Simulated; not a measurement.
# Ba2BiYO6, PBE: a self-consistent calculation at fixed positions

Program: an electronic-structure code (development build), plane waves with its own PAW datasets. The cell is disordered. It was generated, and needn't be a real material.

## Input

Lengths are in Å, energies in eV and positions fractional. Keys for the starting density, mixing and convergence are left out.

```yaml
crystal:
  lattice:
    - [6.045303, -0.251997, 0.183376]
    - [-0.66988, 4.489359, 0.535609]
    - [-0.464518, -0.602153, 6.043133]
  atoms:
    - { symbol: Ba, position: [0.920106, 0.406834, 0.588105] }
    - { symbol: Ba, position: [0.075031, 0.85162, 0.053517] }
    - { symbol: Bi, position: [0.567808, 0.130362, 0.931796] }
    - { symbol: "Y", position: [0.546431, 0.805373, 0.3626] }
    - { symbol: O, position: [0.288114, 0.997807, 0.68826] }
    - { symbol: O, position: [0.380027, 0.330466, 0.551538] }
    - { symbol: O, position: [0.764409, 0.866752, 0.740517] }
    - { symbol: O, position: [0.25726, 0.377662, 0.89113] }
    - { symbol: O, position: [0.646754, 0.611441, 0.007161] }
    - { symbol: O, position: [0.094764, 0.95487, 0.473922] }
kpoints:
  mp_grid: { grid: [3, 4, 3], shift: [0.5, 0.0, 0.0] }
magnetization:
  spin_polarized: false
scf:
  occupations: { method: fermi_dirac }
  lower_state_search: "off"
hamiltonian:
  pseudopotentials: { kind: paw }
  xc: pbe
basis:
  ecutwfc: 420
```

## Result

- Free energy: -31540.9205 eV per cell, -3154.0921 eV per atom (its zero depends on the PAW datasets)
- Energy extrapolated to zero smearing: -31540.8028 eV per cell
- Valence electrons: 82
- k-points at the start of the run: 19
- Spin: not polarised

Electrons near each atom are the smooth valence density's integral over a sphere (radii in Å: Ba 1.40, Bi 1.40, Y 1.40, O 0.95). The spheres may overlap, only waves up to 11 Å⁻¹ are summed, and the values aren't ionic charges.

| Atom | Electrons |
|---|---|
| Ba 1 | 7.49 |
| Ba 2 | 7.51 |
| Bi 3 | 12.95 |
| Y 4 | 8.77 |
| O 5 | 5.50 |
| O 6 | 5.44 |
| O 7 | 5.60 |
| O 8 | 5.52 |
| O 9 | 5.56 |
| O 10 | 5.53 |

Long-wave Fourier components of the smooth valence density, as the integral over the cell of the density times exp(-iG·r), in electrons:

| h k l | d, Å | Re | Im |
|---|---|---|---|
| 0 0 1 | 6.084 | 3.12 | 15.1 |
| 1 0 0 | 5.946 | -10.5 | -0.21 |
| 0 1 0 | 4.492 | 11.9 | 1.20 |
| 1 0 -1 | 4.333 | -8.42 | 6.05 |
| 1 0 1 | 4.176 | -6.26 | 5.40 |
| 1 -1 0 | 3.948 | 6.02 | -6.46 |
| 0 1 1 | 3.654 | 9.40 | 0.72 |
| 0 1 -1 | 3.574 | -10.5 | -3.54 |
| 1 -1 -1 | 3.381 | -5.75 | -3.17 |
| 1 1 0 | 3.305 | -8.69 | 2.85 |
| 1 -1 1 | 3.246 | 0.30 | -2.52 |
| 0 0 2 | 3.042 | 14.4 | 4.89 |
| 2 0 0 | 2.973 | 1.39 | -9.53 |
| 1 1 -1 | 2.909 | 5.83 | 16.8 |

This state isn't known to be the ground state.
